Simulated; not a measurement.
# TmF3Rb, PBE +U with spin-orbit coupling: a self-consistent calculation at fixed positions

Program: an electronic-structure code (development build), plane waves with its own PAW datasets. The cell is a known structure type with other elements put in, at an estimated volume, with no exact symmetry. It was generated, and needn't be a real material.

## Input

Lengths are in Å, energies in eV and positions fractional. Keys for the starting density, mixing and convergence are left out.

```yaml
crystal:
  lattice:
    - [4.60507467, 0.0, 0.0]
    - [0.0, 4.60507467, 0.0]
    - [0.0, 0.0, 4.60507467]
  atoms:
    - { symbol: Tm, position: [0.979829075, 0.997239438, 0.990619982] }
    - { symbol: F, position: [0.493088813, 0.010661902, 0.016935193] }
    - { symbol: F, position: [0.009608405, 0.501815622, 0.002022956] }
    - { symbol: F, position: [0.002460531, 0.010814792, 0.500257866] }
    - { symbol: Rb, position: [0.499034103, 0.513695334, 0.504705223] }
kpoints:
  mp_grid: { grid: [4, 4, 4], shift: [0.5, 0.5, 0.5] }
magnetization:
  noncollinear: true
  spin_orbit: true
scf:
  occupations: { method: fermi_dirac, width: 0.0117 }
hamiltonian:
  pseudopotentials: { kind: paw_fr }
  xc: pbe
  hubbard:
    projectors: all-electron-ortho-atomic
    sites: [{ species: Tm, l: f, u_eff: 4.58 }]
basis:
  ecutwfc: 420
```

## Result

- Free energy: -18626.2837 eV per cell, -3725.2567 eV per atom (its zero depends on the PAW datasets)
- Energy extrapolated to zero smearing: -18626.2783 eV per cell
- Valence electrons: 53
- k-points at the start of the run: 32
- Spin: spinor wavefunctions, with every site's spin moment under 0.01 μB

Electrons near each atom are the smooth valence density's integral over a sphere (radii in Å: Tm 1.40, F 0.96, Rb 1.40). The spheres may overlap, only waves up to 11 Å⁻¹ are summed, and the values aren't ionic charges.

| Atom | Electrons |
|---|---|
| Tm 1 | 20.88 |
| F 2 | 6.70 |
| F 3 | 6.70 |
| F 4 | 6.70 |
| Rb 5 | 7.46 |

Eigenvalues of the Hubbard occupation matrices (spin and orbital together):

- Tm 1 4f: 0.38 0.38 1.00 1.00 1.00 1.00 1.00 1.00 1.00 1.00 1.00 1.00 1.00 1.00

Long-wave Fourier components of the smooth valence density, as its integral over the cell times exp(-iG·r), in electrons:

| h k l | d, Å | Re | Im |
|---|---|---|---|
| 0 0 1 | 4.605 | 19.2 | 0.54 |
| 0 1 0 | 4.605 | 19.3 | 0.06 |
| 1 0 0 | 4.605 | 19.1 | 1.59 |
| 0 1 1 | 3.256 | 15.2 | 0.28 |
| 0 1 -1 | 3.256 | 15.4 | -0.34 |
| 1 0 1 | 3.256 | 15.1 | 3.00 |
| 1 0 -1 | 3.256 | 15.4 | 0.23 |
| 1 1 0 | 3.256 | 15.2 | 2.09 |
| 1 -1 0 | 3.256 | 15.3 | 2.18 |
| 1 1 1 | 2.659 | -4.35 | 4.92 |
| 1 1 -1 | 2.659 | -4.15 | 1.74 |
| 1 -1 1 | 2.659 | -4.33 | 2.30 |
| 1 -1 -1 | 2.659 | -4.01 | -0.88 |
| 0 0 2 | 2.303 | 29.6 | 0.31 |

A later search on this cell and these settings reached a state 239 meV per atom lower, so the state above isn't the ground state. An open f shell has many self-consistent states, and a run often ends in a higher one.
